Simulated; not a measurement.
# Ge4Pt4Se4, r2SCAN: a self-consistent calculation at fixed positions

Program: an electronic-structure code (development build), plane waves with its own PAW datasets. The cell is disordered. It was generated, and needn't be a real material.

## Input

Lengths are in Å, energies in eV and positions fractional. Keys for the starting density, mixing and convergence are left out.

```yaml
crystal:
  lattice:
    - [6.799363, 0.45467, 0.047431]
    - [0.252955, 6.313929, -0.341514]
    - [-1.76382, -0.77592, 5.725011]
  atoms:
    - { symbol: Ge, position: [0.266911, 0.630312, 0.303889] }
    - { symbol: Ge, position: [0.712322, 0.690111, 0.856295] }
    - { symbol: Ge, position: [0.765495, 0.103702, 0.718479] }
    - { symbol: Ge, position: [0.971217, 0.38286, 0.057365] }
    - { symbol: Pt, position: [0.641612, 0.497121, 0.236979] }
    - { symbol: Pt, position: [0.414037, 0.395662, 0.737346] }
    - { symbol: Pt, position: [0.356305, 0.191543, 0.250594] }
    - { symbol: Pt, position: [0.001474, 0.268621, 0.492948] }
    - { symbol: Se, position: [0.040105, 0.814043, 0.584918] }
    - { symbol: Se, position: [0.408068, 0.950246, 0.638104] }
    - { symbol: Se, position: [0.71333, 0.941472, 0.264054] }
    - { symbol: Se, position: [0.050138, 0.908311, 0.036518] }
kpoints:
  mp_grid: { grid: [3, 3, 3], shift: [0.0, 0.5, 0.0] }
magnetization:
  spin_polarized: false
scf:
  occupations: { method: fermi_dirac, width: 0.0179 }
  lower_state_search: "off"
hamiltonian:
  pseudopotentials: { kind: paw }
  xc: r2scan
basis:
  ecutwfc: 500
```

## Result

- Free energy: -89265.3628 eV per cell, -7438.7802 eV per atom (its zero depends on the PAW datasets)
- Energy extrapolated to zero smearing: -89265.3582 eV per cell
- Valence electrons: 192
- k-points at the start of the run: 14
- Spin: not polarised

Electrons near each atom are the smooth valence density's integral over a sphere (radii in Å: Ge 1.40, Pt 1.40, Se 1.40). The spheres may overlap, only waves up to 11 Å⁻¹ are summed, and the values aren't ionic charges.

| Atom | Electrons |
|---|---|
| Ge 1 | 12.84 |
| Ge 2 | 12.75 |
| Ge 3 | 12.89 |
| Ge 4 | 12.85 |
| Pt 5 | 16.75 |
| Pt 6 | 16.75 |
| Pt 7 | 16.78 |
| Pt 8 | 16.74 |
| Se 9 | 14.98 |
| Se 10 | 15.00 |
| Se 11 | 14.96 |
| Se 12 | 15.02 |

Long-wave Fourier components of the smooth valence density, as the integral over the cell of the density times exp(-iG·r), in electrons:

| h k l | d, Å | Re | Im |
|---|---|---|---|
| 1 0 0 | 6.506 | 3.93 | 4.14 |
| 0 1 0 | 6.203 | 7.58 | -5.15 |
| 0 0 1 | 5.693 | -11.6 | -9.73 |
| 1 0 -1 | 5.039 | 7.67 | 15.6 |
| 1 1 0 | 4.614 | 4.70 | 6.55 |
| 0 1 -1 | 4.597 | -6.52 | -5.05 |
| 1 -1 0 | 4.374 | 15.7 | -1.60 |
| 1 1 -1 | 4.336 | 2.69 | -10.4 |
| 0 1 1 | 3.881 | -15.0 | 16.5 |
| 1 0 1 | 3.791 | -0.09 | 12.6 |
| 1 -1 -1 | 3.591 | 14.2 | -10.7 |
| 1 -1 1 | 3.358 | 16.6 | -11.1 |
| 2 0 0 | 3.253 | 6.51 | 6.26 |
| 2 0 -1 | 3.242 | 11.5 | -26.2 |

This state isn't known to be the ground state.
